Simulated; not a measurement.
# Fe2Sb2, PBE +U: a self-consistent calculation at fixed positions

Program: an electronic-structure code (development build), plane waves with its own PAW datasets. The cell is a known structure type with other elements put in, at an estimated volume. It was generated, and needn't be a real material.

## Input

Lengths are in Å, energies in eV and positions fractional. Keys for the starting density, mixing and convergence are left out.

```yaml
crystal:
  lattice:
    - [2.76570988, 2.76570988, 0.0]
    - [-2.76570988, 2.76570988, 0.0]
    - [0.0, 0.0, 5.53141975]
  atoms:
    - { symbol: Fe, position: [0.0, 0.0, 0.0], spin: 5.0 }
    - { symbol: Fe, position: [0.5, 0.5, 0.5], spin: 5.0 }
    - { symbol: Sb, position: [0.0, 0.0, 0.5] }
    - { symbol: Sb, position: [0.5, 0.5, 0.0] }
kpoints:
  mp_grid: { grid: [5, 5, 3], shift: [0.5, 0.5, 0.0] }
magnetization:
  spin_polarized: true
scf:
  occupations: { method: fermi_dirac, width: 0.06 }
  lower_state_search: "off"
hamiltonian:
  pseudopotentials: { kind: paw }
  xc: pbe
  hubbard:
    projectors: all-electron-ortho-atomic
    sites: [{ species: Fe, l: d, u_eff: 6.71 }]
basis:
  ecutwfc: 420
```

## Result

- Free energy: -21923.3647 eV per cell, -5480.8412 eV per atom (its zero depends on the PAW datasets)
- Energy extrapolated to zero smearing: -21923.3577 eV per cell
- Valence electrons: 62
- k-points at the start of the run: 12
- Spin: collinear
- Total spin moment of the cell: about 6.3 μB

Electrons near each atom are the smooth valence density's integral over a sphere (radii in Å: Fe 1.40, Sb 1.40). The spheres may overlap, only waves up to 11 Å⁻¹ are summed, and the values aren't ionic charges. The spin moments are the program's own, from other spheres that don't overlap.

| Atom | Electrons | Spin moment, μB |
|---|---|---|
| Fe 1 | 15.34 | 3.02 |
| Fe 2 | 15.34 | 3.02 |
| Sb 3 | 13.15 | -0.04 |
| Sb 4 | 13.15 | -0.04 |

Long-wave Fourier components of the smooth valence density, as its integral over the cell times exp(-iG·r), in electrons:

| h k l | d, Å | Re | Im |
|---|---|---|---|
| 0 1 1 | 3.194 | 4.96 | 0.00 |
| 0 1 -1 | 3.194 | 4.96 | 0.00 |
| 1 0 1 | 3.194 | 4.96 | 0.00 |
| 1 0 -1 | 3.194 | 4.96 | 0.00 |
| 1 1 0 | 2.766 | 38.3 | 0.00 |
| 1 -1 0 | 2.766 | 38.3 | 0.00 |
| 0 0 2 | 2.766 | 38.3 | 0.00 |
| 0 2 0 | 1.956 | 27.9 | 0.00 |
| 2 0 0 | 1.956 | 27.9 | 0.00 |
| 1 1 2 | 1.956 | 27.9 | 0.00 |
| 1 1 -2 | 1.956 | 27.9 | 0.00 |
| 1 -1 2 | 1.956 | 27.9 | 0.00 |
| 1 -1 -2 | 1.956 | 27.9 | 0.00 |
| 1 2 1 | 1.668 | 4.74 | 0.00 |

A later search on this cell and these settings reached a lower state, so the state above isn't the ground state.
